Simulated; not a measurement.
# B2Rh3Lu, a composed functional: a self-consistent calculation at fixed positions

Program: an electronic-structure code (development build), plane waves with its own PAW datasets. The cell is a known structure type with other elements put in, at an estimated volume. It was generated, and needn't be a real material.

## Input

Lengths are in Å, energies in eV and positions fractional. Keys for the starting density, mixing and convergence are left out.

```yaml
crystal:
  lattice:
    - [5.459135, 0.0, 0.0]
    - [-2.729568, 4.727751, 0.0]
    - [0.0, 0.0, 3.066323]
  atoms:
    - { symbol: B, position: [0.3333, 0.6667, 0.0] }
    - { symbol: B, position: [0.6666, 0.3333, 0.0] }
    - { symbol: Rh, position: [0.5, 0.0, 0.5], spin: 1.0 }
    - { symbol: Rh, position: [0.5, 0.5, 0.5], spin: 1.0 }
    - { symbol: Rh, position: [0.0, 0.5, 0.5], spin: 1.0 }
    - { symbol: Lu, position: [0.0, 0.0, 0.0] }
kpoints:
  mp_grid: { grid: [2, 2, 4], shift: [0, 0, 0] }
magnetization:
  spin_polarized: true
scf:
  occupations: { method: fermi_dirac }
  lower_state_search: full
hamiltonian:
  pseudopotentials: { kind: paw }
  xc:
    exchange: hjs_pbesol
    correlation: pbesol
    exx: { coeff: 0.216, omega: 0.228 }
basis:
  ecutwfc: 420
```

## Result

The hybrid ran on the mesh above. Its free energy and density were then corrected to a 4×4×6 mesh, by adding the change that a PBEsol run showed between the two meshes.

- Free energy: -34017.0402 eV per cell, -5669.5067 eV per atom (its zero depends on the PAW datasets)
- Valence electrons: 82
- k-points at the start of the run: 9
- Spin: collinear
- Total spin moment of the cell: about 0.3 μB

Electrons near each atom are the smooth valence density's integral over a sphere (radii in Å: B 1.15, Rh 1.40, Lu 1.40). The spheres may overlap, only waves up to 11 Å⁻¹ are summed, and the values aren't ionic charges. The spin moments are the program's own, from other spheres that don't overlap.

| Atom | Electrons | Spin moment, μB |
|---|---|---|
| B 1 | 2.99 | 0.00 |
| B 2 | 2.99 | 0.00 |
| Rh 3 | 16.65 | -0.28 |
| Rh 4 | 16.65 | 0.26 |
| Rh 5 | 16.65 | 0.26 |
| Lu 6 | 22.83 | 0.00 |

Long-wave Fourier components of the smooth valence density, as its integral over the cell times exp(-iG·r), in electrons:

| h k l | d, Å | Re | Im |
|---|---|---|---|
| 0 1 0 | 4.728 | 4.83 | 0.00 |
| 1 0 0 | 4.728 | 4.83 | 0.00 |
| 1 -1 0 | 4.728 | 4.83 | 0.00 |
| 0 0 1 | 3.066 | -12.6 | 0.00 |
| 1 -2 0 | 2.730 | 8.41 | 0.00 |
| 1 1 0 | 2.730 | 8.41 | 0.00 |
| 2 -1 0 | 2.730 | 8.41 | 0.00 |
| 0 1 1 | 2.573 | 23.8 | 0.00 |
| 0 1 -1 | 2.573 | 23.8 | 0.00 |
| 1 0 1 | 2.573 | 23.8 | 0.00 |
| 1 0 -1 | 2.573 | 23.8 | 0.00 |
| 1 -1 1 | 2.573 | 23.8 | 0.00 |
| 1 -1 -1 | 2.573 | 23.8 | 0.00 |
| 0 2 0 | 2.364 | 38.7 | 0.00 |

This state isn't known to be the ground state.
